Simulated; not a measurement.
# GeI4, r2SCAN: a self-consistent calculation at fixed positions

Program: an electronic-structure code (development build), plane waves with its own PAW datasets. The cell is a known structure type with other elements put in, at an estimated volume. It was generated, and needn't be a real material.

## Input

Lengths are in Å, energies in eV and positions fractional. Keys for the starting density, mixing and convergence are left out.

```yaml
crystal:
  lattice:
    - [6.036702, 0.0, 0.0]
    - [0.0, 6.036702, 0.0]
    - [0.0, 0.0, 6.036702]
  atoms:
    - { symbol: Ge, position: [0.0, 0.0, 0.0] }
    - { symbol: I, position: [0.25, 0.25, 0.25] }
    - { symbol: I, position: [0.75, 0.75, 0.25] }
    - { symbol: I, position: [0.25, 0.75, 0.75] }
    - { symbol: I, position: [0.75, 0.25, 0.75] }
kpoints:
  mp_grid: { grid: [3, 3, 3], shift: [0.5, 0.5, 0.5] }
magnetization:
  spin_polarized: false
scf:
  occupations: { method: fermi_dirac }
  lower_state_search: "off"
hamiltonian:
  pseudopotentials: { kind: paw }
  xc: r2scan
basis:
  ecutwfc: 500
```

## Result

- Free energy: -34416.2191 eV per cell, -6883.2438 eV per atom (its zero depends on the PAW datasets)
- Energy extrapolated to zero smearing: -34416.2112 eV per cell
- Valence electrons: 82
- k-points at the start of the run: 4
- Spin: not polarised

Electrons near each atom are the smooth valence density's integral over a sphere (radii in Å: Ge 1.40, I 1.40). The spheres may overlap, only waves up to 11 Å⁻¹ are summed, and the values aren't ionic charges.

| Atom | Electrons |
|---|---|
| Ge 1 | 12.74 |
| I 2 | 15.05 |
| I 3 | 15.05 |
| I 4 | 15.05 |
| I 5 | 15.05 |

Long-wave Fourier components of the smooth valence density, as the integral over the cell of the density times exp(-iG·r), in electrons:

| h k l | d, Å | Re | Im |
|---|---|---|---|
| 0 0 1 | 6.037 | 12.4 | 0.00 |
| 0 1 0 | 6.037 | 12.4 | 0.00 |
| 1 0 0 | 6.037 | 12.4 | 0.00 |
| 0 1 1 | 4.269 | 10.9 | 0.00 |
| 0 1 -1 | 4.269 | 10.9 | 0.00 |
| 1 0 1 | 4.269 | 10.9 | 0.00 |
| 1 0 -1 | 4.269 | 10.9 | 0.00 |
| 1 1 0 | 4.269 | 10.9 | 0.00 |
| 1 -1 0 | 4.269 | 10.9 | 0.00 |
| 1 1 1 | 3.485 | 10.3 | 45.4 |
| 1 1 -1 | 3.485 | 10.3 | -45.4 |
| 1 -1 1 | 3.485 | 10.3 | -45.4 |
| 1 -1 -1 | 3.485 | 10.3 | 45.4 |
| 0 0 2 | 3.018 | -30.9 | 0.00 |

This state isn't known to be the ground state.
